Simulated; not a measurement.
# Cu2F4, r2SCAN +U: a self-consistent calculation at fixed positions

Program: an electronic-structure code (development build), plane waves with its own PAW datasets. The cell is a known structure type with other elements put in, at an estimated volume. It was generated, and needn't be a real material.

## Input

Lengths are in Å, energies in eV and positions fractional. Keys for the starting density, mixing and convergence are left out.

```yaml
crystal:
  lattice:
    - [4.83580638, 0.0, 0.0]
    - [0.0, 4.83580638, 0.0]
    - [0.0, 0.0, 3.17882543]
  atoms:
    - { symbol: Cu, position: [0.0, 0.0, 0.0], spin: 1.0 }
    - { symbol: Cu, position: [0.5, 0.5, 0.5], spin: -1.0 }
    - { symbol: F, position: [0.304, 0.304, 0.0] }
    - { symbol: F, position: [0.696, 0.696, 0.0] }
    - { symbol: F, position: [0.804, 0.196, 0.5] }
    - { symbol: F, position: [0.196, 0.804, 0.5] }
kpoints:
  mp_grid: { grid: [4, 4, 6], shift: [0.5, 0.5, 0.0] }
magnetization:
  spin_polarized: true
scf:
  occupations: { method: fermi_dirac }
hamiltonian:
  pseudopotentials: { kind: paw }
  xc: r2scan
  hubbard:
    projectors: all-electron-ortho-atomic
    sites: [{ species: Cu, l: d, u_eff: 5.34 }]
basis:
  ecutwfc: 500
```

## Result

- Free energy: -16499.0932 eV per cell, -2749.8489 eV per atom (its zero depends on the PAW datasets)
- Energy extrapolated to zero smearing: -16499.0932 eV per cell
- Valence electrons: 66
- k-points at the start of the run: 24
- Spin: collinear
- Total spin moment of the cell: about 0.0 μB

Electrons near each atom are the smooth valence density's integral over a sphere (radii in Å: Cu 1.40, F 0.96). The spheres may overlap, only waves up to 11 Å⁻¹ are summed, and the values aren't ionic charges. The spin moments are the program's own, from other spheres that don't overlap.

| Atom | Electrons | Spin moment, μB |
|---|---|---|
| Cu 1 | 18.28 | 0.88 |
| Cu 2 | 18.28 | -0.88 |
| F 3 | 6.75 | 0.02 |
| F 4 | 6.75 | 0.02 |
| F 5 | 6.75 | -0.02 |
| F 6 | 6.75 | -0.02 |

Long-wave Fourier components of the smooth valence density, as its integral over the cell times exp(-iG·r), in electrons:

| h k l | d, Å | Re | Im |
|---|---|---|---|
| 1 1 0 | 3.419 | 32.6 | 0.00 |
| 1 -1 0 | 3.419 | 32.6 | 0.00 |
| 0 1 1 | 2.656 | 20.2 | 0.00 |
| 0 1 -1 | 2.656 | 20.2 | 0.00 |
| 1 0 1 | 2.656 | 20.2 | 0.00 |
| 1 0 -1 | 2.656 | 20.2 | 0.00 |
| 0 2 0 | 2.418 | 11.0 | 0.00 |
| 2 0 0 | 2.418 | 11.0 | 0.00 |
| 1 1 1 | 2.328 | -16.4 | 0.00 |
| 1 1 -1 | 2.328 | -16.4 | 0.00 |
| 1 -1 1 | 2.328 | 16.4 | 0.00 |
| 1 -1 -1 | 2.328 | 16.4 | 0.00 |
| 1 2 0 | 2.163 | 10.4 | 0.00 |
| 1 -2 0 | 2.163 | -10.4 | 0.00 |

This state isn't known to be the ground state.
